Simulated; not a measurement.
# H4Ti2Co2, a composed functional: a self-consistent calculation at fixed positions

Program: an electronic-structure code (development build), plane waves with its own PAW datasets. The cell is a known structure type with other elements put in, at an estimated volume. It was generated, and needn't be a real material.

## Input

Lengths are in Å, energies in eV and positions fractional. Keys for the starting density, mixing and convergence are left out.

```yaml
crystal:
  lattice:
    - [4.75871203, 0.0, 0.0]
    - [-0.58269974, 4.71170083, 0.0]
    - [0.0, 0.0, 2.86553654]
  atoms:
    - { symbol: H, position: [0.0, 0.0, 0.0] }
    - { symbol: Ti, position: [0.274, 0.231, 0.5] }
    - { symbol: Ti, position: [0.726, 0.769, 0.5] }
    - { symbol: H, position: [0.5, 0.0, 0.0] }
    - { symbol: H, position: [0.0, 0.5, 0.5] }
    - { symbol: H, position: [0.5, 0.5, 0.0] }
    - { symbol: Co, position: [0.2, 0.736, 0.0] }
    - { symbol: Co, position: [0.8, 0.264, 0.0] }
kpoints:
  mp_grid: { grid: [4, 4, 6], shift: [0.5, 0.5, 0.5] }
magnetization:
  spin_polarized: false
scf:
  occupations: { method: fermi_dirac }
  lower_state_search: "off"
hamiltonian:
  pseudopotentials: { kind: paw }
  xc: { exchange: { rpbe: 0.85, slater: 0.15 }, correlation: pbe }
basis:
  ecutwfc: 420
```

## Result

- Free energy: -15283.4280 eV per cell, -1910.4285 eV per atom (its zero depends on the PAW datasets)
- Energy extrapolated to zero smearing: -15283.3317 eV per cell
- Valence electrons: 62
- k-points at the start of the run: 24
- Spin: not polarised

Electrons near each atom are the smooth valence density's integral over a sphere (radii in Å: H 0.66, Ti 1.40, Co 1.39). The spheres may overlap, only waves up to 11 Å⁻¹ are summed, and the values aren't ionic charges.

| Atom | Electrons |
|---|---|
| H 1 | 0.74 |
| Ti 2 | 11.02 |
| Ti 3 | 11.02 |
| H 4 | 0.69 |
| H 5 | 0.67 |
| H 6 | 0.67 |
| Co 7 | 16.95 |
| Co 8 | 16.95 |

Long-wave Fourier components of the smooth valence density, as its integral over the cell times exp(-iG·r), in electrons:

| h k l | d, Å | Re | Im |
|---|---|---|---|
| 1 0 0 | 4.723 | 6.37 | 0.00 |
| 0 1 0 | 4.712 | -0.32 | 0.00 |
| 1 -1 0 | 3.561 | -10.7 | 0.00 |
| 1 1 0 | 3.148 | 8.68 | 0.00 |
| 0 0 1 | 2.865 | 11.9 | 0.00 |
| 1 0 1 | 2.450 | 7.66 | 0.00 |
| 1 0 -1 | 2.450 | 7.66 | 0.00 |
| 0 1 1 | 2.448 | -2.33 | 0.00 |
| 0 1 -1 | 2.448 | -2.33 | 0.00 |
| 2 0 0 | 2.361 | -26.8 | 0.00 |
| 0 2 0 | 2.356 | -30.7 | 0.00 |
| 1 -1 1 | 2.232 | -29.9 | 0.00 |
| 1 -1 -1 | 2.232 | -29.9 | 0.00 |
| 2 -1 0 | 2.223 | -15.1 | 0.00 |

This state isn't known to be the ground state.
